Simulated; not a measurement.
# Cr2Se2, PBE: a self-consistent calculation at fixed positions

Program: an electronic-structure code (development build), plane waves with its own PAW datasets. The cell is a known structure type with other elements put in, then strained and with its atoms displaced. It was generated, and needn't be a real material.

## Input

Lengths are in Å, energies in eV and positions fractional. Keys for the starting density, mixing and convergence are left out.

```yaml
crystal:
  lattice:
    - [3.595697, -0.040649, -0.01569]
    - [-1.833051, 3.131328, -0.001285]
    - [-0.02448, -0.016449, 5.78873]
  atoms:
    - { symbol: Cr, position: [0.058387, 0.999592, 0.022221] }
    - { symbol: Cr, position: [0.029451, 0.045561, 0.503185] }
    - { symbol: Se, position: [0.28994, 0.744741, 0.261618] }
    - { symbol: Se, position: [0.516621, 0.298644, 0.729671] }
kpoints:
  mp_grid: { grid: [6, 6, 3], shift: [0.5, 0.5, 0.0] }
magnetization:
  spin_polarized: false
scf:
  occupations: { method: fermi_dirac }
  lower_state_search: "off"
hamiltonian:
  pseudopotentials: { kind: paw }
  xc: pbe
basis:
  ecutwfc: 420
```

## Result

- Free energy: -17690.6666 eV per cell, -4422.6666 eV per atom (its zero depends on the PAW datasets)
- Energy extrapolated to zero smearing: -17690.5502 eV per cell
- Valence electrons: 60
- k-points at the start of the run: 54
- Spin: not polarised

Electrons near each atom are the smooth valence density's integral over a sphere (radii in Å: Cr 1.40, Se 1.40). The spheres may overlap, only waves up to 11 Å⁻¹ are summed, and the values aren't ionic charges.

| Atom | Electrons |
|---|---|
| Cr 1 | 13.80 |
| Cr 2 | 14.10 |
| Se 3 | 15.60 |
| Se 4 | 15.70 |

Long-wave Fourier components of the smooth valence density, as the integral over the cell of the density times exp(-iG·r), in electrons:

| h k l | d, Å | Re | Im |
|---|---|---|---|
| 0 0 1 | 5.788 | -2.97 | -1.56 |
| 1 -1 0 | 3.144 | 10.2 | -10.5 |
| 0 1 0 | 3.110 | 15.2 | -2.23 |
| 1 0 0 | 3.082 | 4.62 | -15.0 |
| 0 0 2 | 2.894 | -2.79 | -4.11 |
| 1 -1 -1 | 2.768 | -12.6 | -14.0 |
| 1 -1 1 | 2.757 | 12.1 | 7.89 |
| 0 1 -1 | 2.747 | -19.3 | 6.86 |
| 0 1 1 | 2.733 | 20.6 | -0.73 |
| 1 0 -1 | 2.732 | 12.2 | 7.65 |
| 1 0 1 | 2.709 | -10.3 | -9.39 |
| 1 -1 -2 | 2.134 | 22.8 | 7.42 |
| 0 1 -2 | 2.125 | 19.5 | -0.88 |
| 1 -1 2 | 2.124 | 16.4 | 0.08 |

This state isn't known to be the ground state. Spin polarisation was switched off, and a magnetic state may lie much lower.
